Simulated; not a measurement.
# Te4Au2Cl2, LDA with spin-orbit coupling: a self-consistent calculation at fixed positions

Program: an electronic-structure code (development build), plane waves with its own PAW datasets. The cell is strained, with displaced atoms. It was generated, and needn't be a real material.

## Input

Lengths are in Å, energies in eV and positions fractional. Keys for the starting density, mixing and convergence are left out.

```yaml
crystal:
  lattice:
    - [4.181199, 0.125957, -0.160282]
    - [1.904688, -5.934998, 0.02644]
    - [0.34979, 0.157587, -8.602658]
  atoms:
    - { symbol: Te, position: [0.559515, 0.757552, 0.899297] }
    - { symbol: Te, position: [0.352709, 0.254482, 0.487104] }
    - { symbol: Te, position: [0.386605, 0.287677, 0.057292] }
    - { symbol: Te, position: [0.605006, 0.803054, 0.557892] }
    - { symbol: Au, position: [0.086828, 0.826726, 0.741481] }
    - { symbol: Au, position: [0.829593, 0.249489, 0.307419] }
    - { symbol: Cl, position: [0.899327, 0.286626, 0.72483] }
    - { symbol: Cl, position: [0.127869, 0.655841, 0.232103] }
kpoints:
  mp_grid: { grid: [5, 3, 2], shift: [0.0, 0.0, 0.0] }
magnetization:
  noncollinear: true
  spin_orbit: true
scf:
  occupations: { method: fermi_dirac }
hamiltonian:
  pseudopotentials: { kind: paw_fr }
  xc: lda
basis:
  ecutwfc: 420
```

## Result

- Free energy: -55208.8887 eV per cell, -6901.1111 eV per atom (its zero depends on the PAW datasets)
- Energy extrapolated to zero smearing: -55208.8478 eV per cell
- Valence electrons: 116
- k-points at the start of the run: 16
- Spin: spinor wavefunctions, with every site's spin moment under 0.01 μB

Electrons near each atom are the smooth valence density's integral over a sphere (radii in Å: Te 1.40, Au 1.40, Cl 1.28). The spheres may overlap, only waves up to 11 Å⁻¹ are summed, and the values aren't ionic charges.

| Atom | Electrons |
|---|---|
| Te 1 | 14.19 |
| Te 2 | 14.16 |
| Te 3 | 13.88 |
| Te 4 | 14.15 |
| Au 5 | 18.13 |
| Au 6 | 17.88 |
| Cl 7 | 6.18 |
| Cl 8 | 6.11 |

Long-wave Fourier components of the smooth valence density, as its integral over the cell times exp(-iG·r), in electrons:

| h k l | d, Å | Re | Im |
|---|---|---|---|
| 0 0 1 | 8.579 | -10.2 | 8.61 |
| 0 1 0 | 5.987 | 4.64 | -3.14 |
| 0 1 -1 | 4.987 | 29.6 | -5.62 |
| 0 1 1 | 4.837 | -41.9 | 17.9 |
| 0 0 2 | 4.290 | -2.31 | 3.08 |
| 1 0 0 | 4.008 | -9.13 | -0.87 |
| 1 1 0 | 3.864 | -0.76 | 1.35 |
| 1 0 1 | 3.756 | 0.09 | -5.32 |
| 1 1 1 | 3.607 | 10.6 | 0.59 |
| 0 1 -2 | 3.542 | -3.30 | -8.71 |
| 1 0 -1 | 3.518 | -8.86 | -5.82 |
| 1 1 -1 | 3.445 | -3.12 | 4.79 |
| 0 1 2 | 3.434 | -1.28 | -8.72 |
| 1 0 2 | 3.062 | -48.5 | -6.32 |

This state isn't known to be the ground state.
